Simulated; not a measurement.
# Mn2Se2, r2SCAN +U: a self-consistent calculation at fixed positions

Program: an electronic-structure code (development build), plane waves with its own PAW datasets. The cell is a known structure type with other elements put in, at an estimated volume. It was generated, and needn't be a real material.

## Input

Lengths are in Å, energies in eV and positions fractional. Keys for the starting density, mixing and convergence are left out.

```yaml
crystal:
  lattice:
    - [5.53505056, 2.76752528, 2.76752528]
    - [2.76752528, 5.53505056, 2.76752528]
    - [2.76752528, 2.76752528, 5.53505056]
  atoms:
    - { symbol: Mn, position: [0.0, 0.0, 0.0], spin: 5.0 }
    - { symbol: Mn, position: [0.5, 0.5, 0.5], spin: -5.0 }
    - { symbol: Se, position: [0.25, 0.25, 0.25] }
    - { symbol: Se, position: [0.75, 0.75, 0.75] }
kpoints:
  mp_grid: { grid: [5, 5, 5], shift: [0.0, 0.0, 0.0] }
magnetization:
  spin_polarized: true
scf:
  occupations: { method: fermi_dirac }
hamiltonian:
  pseudopotentials: { kind: paw }
  xc: r2scan
  hubbard:
    projectors: all-electron-ortho-atomic
    sites: [{ species: Mn, l: d, u_eff: 4.11 }]
basis:
  ecutwfc: 500
```

## Result

- Free energy: -18766.5985 eV per cell, -4691.6496 eV per atom (its zero depends on the PAW datasets)
- Energy extrapolated to zero smearing: -18766.5985 eV per cell
- Valence electrons: 62
- k-points at the start of the run: 19
- Spin: collinear
- Total spin moment of the cell: about 0.0 μB

Electrons near each atom are the smooth valence density's integral over a sphere (radii in Å: Mn 1.40, Se 1.40). The spheres may overlap, only waves up to 11 Å⁻¹ are summed, and the values aren't ionic charges. The spin moments are the program's own, from other spheres that don't overlap.

| Atom | Electrons | Spin moment, μB |
|---|---|---|
| Mn 1 | 13.68 | 4.61 |
| Mn 2 | 13.68 | -4.61 |
| Se 3 | 15.18 | 0.00 |
| Se 4 | 15.18 | 0.00 |

Long-wave Fourier components of the smooth valence density, as its integral over the cell times exp(-iG·r), in electrons:

| h k l | d, Å | Re | Im |
|---|---|---|---|
| 0 1 1 | 3.196 | -1.56 | 0.00 |
| 1 0 1 | 3.196 | -1.56 | 0.00 |
| 1 1 0 | 3.196 | -1.56 | 0.00 |
| 2 2 2 | 3.196 | -1.55 | 0.00 |
| 1 2 1 | 2.768 | 40.2 | 0.00 |
| 2 1 1 | 2.768 | 40.2 | 0.00 |
| 1 1 2 | 2.768 | 40.2 | 0.00 |
| 0 1 -1 | 1.957 | 30.0 | 0.00 |
| 1 0 -1 | 1.957 | 30.0 | 0.00 |
| 1 -1 0 | 1.957 | 30.0 | 0.00 |
| 3 3 2 | 1.957 | 30.0 | 0.00 |
| 2 3 3 | 1.957 | 30.0 | 0.00 |
| 3 2 3 | 1.957 | 30.0 | 0.00 |
| 0 2 0 | 1.669 | -0.24 | 0.00 |

This state isn't known to be the ground state.
